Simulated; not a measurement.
# Ni4Sb2Te4, PBE: a self-consistent calculation at fixed positions

Program: an electronic-structure code (development build), plane waves with its own PAW datasets. The cell is strained, with displaced atoms. It was generated, and needn't be a real material.

## Input

Lengths are in Å, energies in eV and positions fractional. Keys for the starting density, mixing and convergence are left out.

```yaml
crystal:
  lattice:
    - [1.927349, 3.509014, -0.024749]
    - [-1.868256, 3.474896, -0.047213]
    - [0.090121, -0.166678, 15.5937]
  atoms:
    - { symbol: Ni, position: [0.018135, 0.03018, 0.170773] }
    - { symbol: Ni, position: [0.975348, 0.036542, 0.662807] }
    - { symbol: Ni, position: [0.969761, 0.01899, 0.340055] }
    - { symbol: Ni, position: [0.0113, 0.035451, 0.831743] }
    - { symbol: Sb, position: [0.309799, 0.320434, 0.241114] }
    - { symbol: Sb, position: [0.651279, 0.664714, 0.763465] }
    - { symbol: Te, position: [0.356916, 0.372716, 0.587073] }
    - { symbol: Te, position: [0.675321, 0.697694, 0.082668] }
    - { symbol: Te, position: [0.330224, 0.331582, 0.920192] }
    - { symbol: Te, position: [0.683419, 0.633065, 0.396524] }
kpoints:
  mp_grid: { grid: [5, 5, 2], shift: [0.5, 0.5, 0.0] }
magnetization:
  spin_polarized: false
scf:
  occupations: { method: gaussian, width: 0.024 }
  lower_state_search: "off"
hamiltonian:
  pseudopotentials: { kind: paw }
  xc: pbe
basis:
  ecutwfc: 420
```

## Result

- Free energy: -64248.5967 eV per cell, -6424.8597 eV per atom (its zero depends on the PAW datasets)
- Energy extrapolated to zero smearing: -64248.5959 eV per cell
- Valence electrons: 166
- k-points at the start of the run: 26
- Spin: not polarised

Electrons near each atom are the smooth valence density's integral over a sphere (radii in Å: Ni 1.38, Sb 1.40, Te 1.40). The spheres may overlap, only waves up to 11 Å⁻¹ are summed, and the values aren't ionic charges.

| Atom | Electrons |
|---|---|
| Ni 1 | 17.98 |
| Ni 2 | 17.84 |
| Ni 3 | 18.10 |
| Ni 4 | 18.02 |
| Sb 5 | 13.25 |
| Sb 6 | 13.23 |
| Te 7 | 14.12 |
| Te 8 | 14.10 |
| Te 9 | 14.08 |
| Te 10 | 14.30 |

Long-wave Fourier components of the smooth valence density, as its integral over the cell times exp(-iG·r), in electrons:

| h k l | d, Å | Re | Im |
|---|---|---|---|
| 0 0 1 | 15.590 | 1.95 | -1.56 |
| 0 0 2 | 7.795 | -34.5 | 2.14 |
| 0 0 3 | 5.197 | 1.54 | 0.99 |
| 0 0 4 | 3.898 | -37.8 | -3.10 |
| 1 1 0 | 3.491 | 27.6 | -8.27 |
| 1 1 -1 | 3.422 | -7.72 | -10.0 |
| 1 1 1 | 3.391 | -10.5 | 1.15 |
| 1 0 0 | 3.359 | 27.6 | 2.67 |
| 0 1 0 | 3.310 | 24.9 | -10.2 |
| 1 0 1 | 3.284 | 0.39 | -6.97 |
| 1 0 -1 | 3.284 | -3.09 | -1.51 |
| 0 1 -1 | 3.251 | 0.00 | 2.17 |
| 0 1 1 | 3.224 | 4.46 | -0.60 |
| 1 1 -2 | 3.212 | -29.2 | 9.76 |

This state isn't known to be the ground state.
